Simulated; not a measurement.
# La4Cd2Zn10, r2SCAN: a self-consistent calculation at fixed positions

Program: an electronic-structure code (development build), plane waves with its own PAW datasets. The cell is a known structure type with other elements put in, at an estimated volume. It was generated, and needn't be a real material.

## Input

Lengths are in Å, energies in eV and positions fractional. Keys for the starting density, mixing and convergence are left out.

```yaml
crystal:
  lattice:
    - [4.487431, 0.0, 0.0]
    - [2.243716, -8.293768, 0.0]
    - [0.0, 0.0, -9.036041]
  atoms:
    - { symbol: La, position: [0.7941, 0.4118, 0.75] }
    - { symbol: La, position: [0.2059, 0.5882, 0.25] }
    - { symbol: La, position: [0.0, 0.0, 0.0] }
    - { symbol: La, position: [0.0, 0.0, 0.5] }
    - { symbol: Cd, position: [0.44414, 0.11172, 0.75] }
    - { symbol: Cd, position: [0.55586, 0.88828, 0.25] }
    - { symbol: Zn, position: [0.18537, 0.62926, 0.89151] }
    - { symbol: Zn, position: [0.81463, 0.37074, 0.39151] }
    - { symbol: Zn, position: [0.81463, 0.37074, 0.10849] }
    - { symbol: Zn, position: [0.18537, 0.62926, 0.60849] }
    - { symbol: Zn, position: [0.34295, 0.3141, 0.98612] }
    - { symbol: Zn, position: [0.65705, 0.6859, 0.48612] }
    - { symbol: Zn, position: [0.65705, 0.6859, 0.01388] }
    - { symbol: Zn, position: [0.34295, 0.3141, 0.51388] }
    - { symbol: Zn, position: [0.60411, 0.79178, 0.75] }
    - { symbol: Zn, position: [0.39589, 0.20822, 0.25] }
kpoints:
  mp_grid: { grid: [4, 2, 2], shift: [0.5, 0.5, 0.5] }
magnetization:
  spin_polarized: false
scf:
  occupations: { method: fermi_dirac }
  lower_state_search: "off"
hamiltonian:
  pseudopotentials: { kind: paw }
  xc: r2scan
basis:
  ecutwfc: 500
```

## Result

- Free energy: -74857.6937 eV per cell, -4678.6059 eV per atom (its zero depends on the PAW datasets)
- Energy extrapolated to zero smearing: -74857.5388 eV per cell
- Valence electrons: 204
- k-points at the start of the run: 4
- Spin: not polarised

Electrons near each atom are the smooth valence density's integral over a sphere (radii in Å: La 1.40, Cd 1.40, Zn 1.40). The spheres may overlap, only waves up to 11 Å⁻¹ are summed, and the values aren't ionic charges.

| Atom | Electrons |
|---|---|
| La 1 | 8.29 |
| La 2 | 8.29 |
| La 3 | 8.12 |
| La 4 | 8.12 |
| Cd 5 | 18.95 |
| Cd 6 | 18.95 |
| Zn 7 | 11.40 |
| Zn 8 | 11.40 |
| Zn 9 | 11.40 |
| Zn 10 | 11.40 |
| Zn 11 | 11.42 |
| Zn 12 | 11.42 |
| Zn 13 | 11.42 |
| Zn 14 | 11.42 |
| Zn 15 | 11.27 |
| Zn 16 | 11.27 |

Long-wave Fourier components of the smooth valence density, as its integral over the cell times exp(-iG·r), in electrons:

| h k l | d, Å | Re | Im |
|---|---|---|---|
| 0 1 0 | 8.294 | -11.7 | 0.00 |
| 0 1 1 | 6.110 | -5.41 | 0.00 |
| 0 1 -1 | 6.110 | 5.41 | 0.00 |
| 0 0 2 | 4.518 | -5.26 | 0.00 |
| 1 0 0 | 4.332 | -36.5 | 0.00 |
| 1 1 0 | 4.332 | -36.4 | 0.00 |
| 0 2 0 | 4.147 | -23.3 | 0.00 |
| 0 1 2 | 3.967 | -27.7 | 0.00 |
| 0 1 -2 | 3.967 | -27.7 | 0.00 |
| 1 0 1 | 3.906 | 13.0 | 0.00 |
| 1 0 -1 | 3.906 | -13.0 | 0.00 |
| 1 1 1 | 3.906 | -13.0 | 0.00 |
| 1 1 -1 | 3.906 | 13.0 | 0.00 |
| 0 2 1 | 3.769 | 32.4 | 0.00 |

This state isn't known to be the ground state.
